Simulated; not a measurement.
# Rh4Tb2Na2Au4, r2SCAN: a self-consistent calculation at fixed positions

Program: an electronic-structure code (development build), plane waves with its own PAW datasets. The cell is a stack of two films. It was generated, and needn't be a real material.

## Input

Lengths are in Å, energies in eV and positions fractional. Keys for the starting density, mixing and convergence are left out.

```yaml
crystal:
  lattice:
    - [5.498176, -0.103347, -0.045279]
    - [2.659587, 4.693343, 0.0405]
    - [-0.08121, 0.130763, 10.039772]
  atoms:
    - { symbol: Rh, position: [0.671736, 0.753037, 0.078295] }
    - { symbol: Rh, position: [0.153173, 0.707322, 0.083349] }
    - { symbol: Rh, position: [0.837319, 0.895889, 0.29259] }
    - { symbol: Rh, position: [0.673882, 0.215933, 0.079766] }
    - { symbol: Tb, position: [0.192094, 0.230675, 0.23532] }
    - { symbol: Tb, position: [0.517219, 0.562916, 0.354426] }
    - { symbol: Na, position: [0.257706, 0.714946, 0.738654] }
    - { symbol: Na, position: [0.592963, 0.019736, 0.858035] }
    - { symbol: Au, position: [0.720461, 0.245693, 0.561004] }
    - { symbol: Au, position: [0.243725, 0.191519, 0.547856] }
    - { symbol: Au, position: [0.903378, 0.40761, 0.800053] }
    - { symbol: Au, position: [0.758655, 0.705457, 0.562182] }
kpoints:
  mp_grid: { grid: [4, 4, 2], shift: [0.5, 0.0, 0.0] }
magnetization:
  spin_polarized: false
scf:
  occupations: { method: cold, width: 0.0434 }
hamiltonian:
  pseudopotentials: { kind: paw }
  xc: r2scan
basis:
  ecutwfc: 500
```

## Result

- Free energy: -101195.7248 eV per cell, -8432.9771 eV per atom (its zero depends on the PAW datasets)
- Energy extrapolated to zero smearing: -101195.7249 eV per cell
- Valence electrons: 200
- k-points at the start of the run: 16
- Spin: not polarised

Electrons near each atom are the smooth valence density's integral over a sphere (radii in Å: Rh 1.40, Tb 1.40, Na 1.40, Au 1.40). The spheres may overlap, only waves up to 11 Å⁻¹ are summed, and the values aren't ionic charges.

| Atom | Electrons |
|---|---|
| Rh 1 | 16.25 |
| Rh 2 | 16.14 |
| Rh 3 | 16.20 |
| Rh 4 | 16.20 |
| Tb 5 | 16.75 |
| Tb 6 | 16.90 |
| Na 7 | 8.23 |
| Na 8 | 8.43 |
| Au 9 | 18.03 |
| Au 10 | 17.84 |
| Au 11 | 17.76 |
| Au 12 | 17.98 |

Long-wave Fourier components of the smooth valence density, as its integral over the cell times exp(-iG·r), in electrons:

| h k l | d, Å | Re | Im |
|---|---|---|---|
| 0 0 1 | 10.036 | -11.3 | -19.8 |
| 0 0 2 | 5.018 | 5.01 | -32.4 |
| 1 0 0 | 4.833 | -2.83 | 33.7 |
| 0 1 0 | 4.741 | -6.76 | -3.81 |
| 1 1 0 | 4.679 | -12.6 | -1.38 |
| 1 0 -1 | 4.401 | 10.1 | -8.80 |
| 0 1 1 | 4.330 | 14.5 | 6.07 |
| 1 0 1 | 4.309 | -1.69 | 6.27 |
| 0 1 -1 | 4.245 | -5.62 | 23.5 |
| 1 1 -1 | 4.242 | -12.4 | 21.6 |
| 1 1 1 | 4.240 | 21.5 | 9.51 |
| 1 0 -2 | 3.529 | -19.3 | 22.0 |
| 0 1 2 | 3.492 | 2.11 | -6.71 |
| 1 0 2 | 3.435 | -15.2 | 12.1 |

This state isn't known to be the ground state.
